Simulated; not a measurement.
# Sn3P3Si2Al2Sr3, PBE: a self-consistent calculation at fixed positions

Program: an electronic-structure code (development build), plane waves with its own PAW datasets. The cell is a stack of two films. It was generated, and needn't be a real material.

## Input

Lengths are in Å, energies in eV and positions fractional. Keys for the starting density, mixing and convergence are left out.

```yaml
crystal:
  lattice:
    - [4.244089, -0.056883, -0.017022]
    - [-0.051921, 4.053277, 0.157155]
    - [-0.074455, 0.753096, 18.780595]
  atoms:
    - { symbol: Sn, position: [0.840636, 0.714919, 0.053584] }
    - { symbol: Sn, position: [0.35323, 0.201767, 0.192774] }
    - { symbol: Sn, position: [0.85949, 0.730845, 0.322622] }
    - { symbol: P, position: [0.368322, 0.270907, 0.0803] }
    - { symbol: P, position: [0.862835, 0.68752, 0.219205] }
    - { symbol: P, position: [0.393565, 0.288984, 0.341138] }
    - { symbol: Si, position: [0.923789, 0.864894, 0.524457] }
    - { symbol: Si, position: [0.9289, 0.921206, 0.85506] }
    - { symbol: Al, position: [0.919246, 0.369649, 0.616112] }
    - { symbol: Al, position: [0.947205, 0.38736, 0.771457] }
    - { symbol: Sr, position: [0.425254, 0.850698, 0.698733] }
    - { symbol: Sr, position: [0.403771, 0.381656, 0.901727] }
    - { symbol: Sr, position: [0.400826, 0.34925, 0.482907] }
kpoints:
  mp_grid: { grid: [4, 5, 1], shift: [0.0, 0.5, 0.0] }
magnetization:
  spin_polarized: false
scf:
  occupations: { method: cold, width: 0.1394 }
  lower_state_search: "off"
hamiltonian:
  pseudopotentials: { kind: paw }
  xc: pbe
basis:
  ecutwfc: 420
```

## Result

- Free energy: -33314.9845 eV per cell, -2562.6911 eV per atom (its zero depends on the PAW datasets)
- Energy extrapolated to zero smearing: -33314.9806 eV per cell
- Valence electrons: 101
- k-points at the start of the run: 11
- Spin: not polarised

Electrons near each atom are the smooth valence density's integral over a sphere (radii in Å: Sn 1.40, P 1.39, Si 1.40, Al 1.40, Sr 1.40). The spheres may overlap, only waves up to 11 Å⁻¹ are summed, and the values aren't ionic charges.

| Atom | Electrons |
|---|---|
| Sn 1 | 12.07 |
| Sn 2 | 12.42 |
| Sn 3 | 12.67 |
| P 4 | 4.80 |
| P 5 | 5.07 |
| P 6 | 4.37 |
| Si 7 | 3.19 |
| Si 8 | 3.29 |
| Al 9 | 1.98 |
| Al 10 | 2.14 |
| Sr 11 | 8.09 |
| Sr 12 | 8.11 |
| Sr 13 | 8.19 |

Long-wave Fourier components of the smooth valence density, as its integral over the cell times exp(-iG·r), in electrons:

| h k l | d, Å | Re | Im |
|---|---|---|---|
| 0 0 1 | 18.737 | 6.26 | -18.7 |
| 0 0 2 | 9.368 | -6.36 | -2.28 |
| 0 0 3 | 6.246 | 1.05 | -0.40 |
| 0 0 4 | 4.684 | 2.21 | -3.71 |
| 1 0 0 | 4.243 | -6.47 | -0.72 |
| 1 0 -1 | 4.144 | -3.25 | 7.01 |
| 1 0 1 | 4.132 | 6.01 | -2.77 |
| 0 1 0 | 4.043 | -5.60 | 3.80 |
| 0 1 1 | 4.017 | -1.97 | 2.90 |
| 0 1 -1 | 3.889 | -1.25 | -1.52 |
| 1 0 -2 | 3.874 | 4.30 | 0.81 |
| 1 0 2 | 3.856 | -1.96 | 5.80 |
| 0 1 2 | 3.823 | -8.27 | -8.87 |
| 0 0 5 | 3.747 | -16.3 | -4.80 |

This state isn't known to be the ground state.
